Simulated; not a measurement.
# Ba2BiYO6, CAM-B3LYP: a self-consistent calculation at fixed positions

Program: an electronic-structure code (development build), plane waves with its own PAW datasets. The cell matches entry 2002487 of the Crystallography Open Database, at 1.012 times its volume per atom.

## Input

Lengths are in Å, energies in eV and positions fractional. Keys for the starting density, mixing and convergence are left out.

```yaml
crystal:
  lattice:
    - [0.0, 4.30177, 4.30177]
    - [4.30177, 0.0, 4.30177]
    - [4.30177, 4.30177, 0.0]
  atoms:
    - { symbol: Ba, position: [0.25, 0.25, 0.25] }
    - { symbol: Ba, position: [0.75, 0.75, 0.75] }
    - { symbol: Bi, position: [0.0, 0.0, 0.0] }
    - { symbol: "Y", position: [0.5, 0.5, 0.5] }
    - { symbol: O, position: [0.754, 0.246, 0.246] }
    - { symbol: O, position: [0.246, 0.754, 0.246] }
    - { symbol: O, position: [0.246, 0.754, 0.754] }
    - { symbol: O, position: [0.754, 0.246, 0.754] }
    - { symbol: O, position: [0.246, 0.246, 0.754] }
    - { symbol: O, position: [0.754, 0.754, 0.246] }
kpoints:
  mp_grid: { grid: [2, 2, 2], shift: [0, 0, 0] }
magnetization:
  spin_polarized: false
scf:
  occupations: { method: fermi_dirac, width: 0.0157 }
hamiltonian:
  pseudopotentials: { kind: paw }
  xc: cam_b3lyp
basis:
  ecutwfc: 420
```

## Result

The hybrid ran on the mesh above. Its free energy and density were then corrected to a 4×4×4 mesh, by adding the change that a BLYP run showed between the two meshes.

- Free energy: -31667.7880 eV per cell, -3166.7788 eV per atom (its zero depends on the PAW datasets)
- Valence electrons: 82
- k-points at the start of the run: 3
- Spin: not polarised

Electrons near each atom are the smooth valence density's integral over a sphere (radii in Å: Ba 1.40, Bi 1.40, Y 1.40, O 0.95). The spheres may overlap, only waves up to 11 Å⁻¹ are summed, and the values aren't ionic charges.

| Atom | Electrons |
|---|---|
| Ba 1 | 7.29 |
| Ba 2 | 7.29 |
| Bi 3 | 13.06 |
| Y 4 | 9.21 |
| O 5 | 5.72 |
| O 6 | 5.72 |
| O 7 | 5.72 |
| O 8 | 5.72 |
| O 9 | 5.72 |
| O 10 | 5.72 |

Long-wave Fourier components of the smooth valence density, as its integral over the cell times exp(-iG·r), in electrons:

| h k l | d, Å | Re | Im |
|---|---|---|---|
| 0 0 1 | 4.967 | 4.13 | 0.00 |
| 0 1 0 | 4.967 | 4.13 | 0.00 |
| 1 0 0 | 4.967 | 4.13 | 0.00 |
| 1 1 1 | 4.967 | 4.13 | 0.00 |
| 0 1 1 | 4.302 | 17.2 | 0.00 |
| 1 0 1 | 4.302 | 17.2 | 0.00 |
| 1 1 0 | 4.302 | 17.2 | 0.00 |
| 0 1 -1 | 3.042 | 10.9 | 0.00 |
| 1 0 -1 | 3.042 | 10.9 | 0.00 |
| 1 1 2 | 3.042 | 10.9 | 0.00 |
| 1 2 1 | 3.042 | 10.9 | 0.00 |
| 1 -1 0 | 3.042 | 10.9 | 0.00 |
| 2 1 1 | 3.042 | 10.9 | 0.00 |
| 0 1 2 | 2.594 | 1.99 | 0.00 |

This state isn't known to be the ground state.
